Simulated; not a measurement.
# O2N3C3H9, r2SCAN: a self-consistent calculation at fixed positions

Program: an electronic-structure code (development build), plane waves with its own PAW datasets. The system is an isolated atom, molecule or cluster in a periodic box.

## Input

Lengths are in Å, energies in eV and positions fractional. Keys for the starting density, mixing and convergence are left out.

```yaml
crystal:
  lattice:
    - [14.097161, 0.0, 0.0]
    - [0.0, 14.62214, 0.0]
    - [0.0, 0.0, 13.319284]
  atoms:
    - { symbol: O, position: [0.427773761, 0.482559388, 0.456817671] }
    - { symbol: "N", position: [0.447519066, 0.406203887, 0.460577583] }
    - { symbol: O, position: [0.397889557, 0.365186801, 0.387480329] }
    - { symbol: C, position: [0.548413135, 0.400073309, 0.440504132] }
    - { symbol: "N", position: [0.601968832, 0.465774244, 0.506347092] }
    - { symbol: "N", position: [0.535031408, 0.479292018, 0.584619154] }
    - { symbol: C, position: [0.458296073, 0.539165704, 0.55528949] }
    - { symbol: C, position: [0.485257471, 0.638882313, 0.532648695] }
    - { symbol: H, position: [0.344504733, 0.340726076, 0.397782917] }
    - { symbol: H, position: [0.570576245, 0.332135971, 0.458024694] }
    - { symbol: H, position: [0.563788264, 0.415814976, 0.364624626] }
    - { symbol: H, position: [0.655495267, 0.42999177, 0.539286113] }
    - { symbol: H, position: [0.564886977, 0.529745213, 0.635375374] }
    - { symbol: H, position: [0.395677806, 0.532413115, 0.601062959] }
    - { symbol: H, position: [0.549017219, 0.638249758, 0.49498163] }
    - { symbol: H, position: [0.472759509, 0.667864029, 0.595963035] }
    - { symbol: H, position: [0.427085054, 0.658713519, 0.473998968] }
kpoints:
  mp_grid: { grid: [1, 1, 1], shift: [0.0, 0.0, 0.0] }
magnetization:
  spin_polarized: false
scf:
  occupations: { method: fixed }
  lower_state_search: "off"
hamiltonian:
  pseudopotentials: { kind: paw }
  xc: r2scan
basis:
  ecutwfc: 500
```

## Result

- Free energy: -3181.0735 eV per cell, -187.1220 eV per atom (its zero depends on the PAW datasets)
- Valence electrons: 48
- k-points at the start of the run: 1
- Spin: not polarised

Electrons near each atom are the smooth valence density's integral over a sphere (radii in Å: O 0.95, N 1.02, C 1.06, H 0.66). The spheres may overlap, only waves up to 11 Å⁻¹ are summed, and the values aren't ionic charges.

| Atom | Electrons |
|---|---|
| O 1 | 6.39 |
| N 2 | 6.64 |
| O 3 | 6.21 |
| C 4 | 4.86 |
| N 5 | 5.51 |
| N 6 | 5.54 |
| C 7 | 4.60 |
| C 8 | 4.77 |
| H 9 | 1.43 |
| H 10 | 0.93 |
| H 11 | 0.93 |
| H 12 | 0.98 |
| H 13 | 0.87 |
| H 14 | 0.91 |
| H 15 | 0.95 |
| H 16 | 1.06 |
| H 17 | 0.78 |

Long-wave Fourier components of the smooth valence density, as its integral over the cell times exp(-iG·r), in electrons:

| h k l | d, Å | Re | Im |
|---|---|---|---|
| 0 1 0 | 14.622 | -39.4 | -7.69 |
| 1 0 0 | 14.097 | -42.2 | -3.68 |
| 0 0 1 | 13.319 | -42.5 | -3.06 |
| 1 1 0 | 10.149 | 33.3 | 7.96 |
| 1 -1 0 | 10.149 | 36.0 | -3.72 |
| 0 1 1 | 9.847 | 28.6 | 7.47 |
| 0 1 -1 | 9.847 | 41.5 | 4.70 |
| 1 0 1 | 9.681 | 34.2 | 4.81 |
| 1 0 -1 | 9.681 | 40.8 | 0.71 |
| 1 1 1 | 8.072 | -22.2 | -4.75 |
| 1 1 -1 | 8.072 | -38.0 | -7.56 |
| 1 -1 1 | 8.072 | -34.6 | 0.04 |
| 1 -1 -1 | 8.072 | -28.6 | 5.97 |
| 0 2 0 | 7.311 | 20.0 | 12.4 |

This state isn't known to be the ground state.
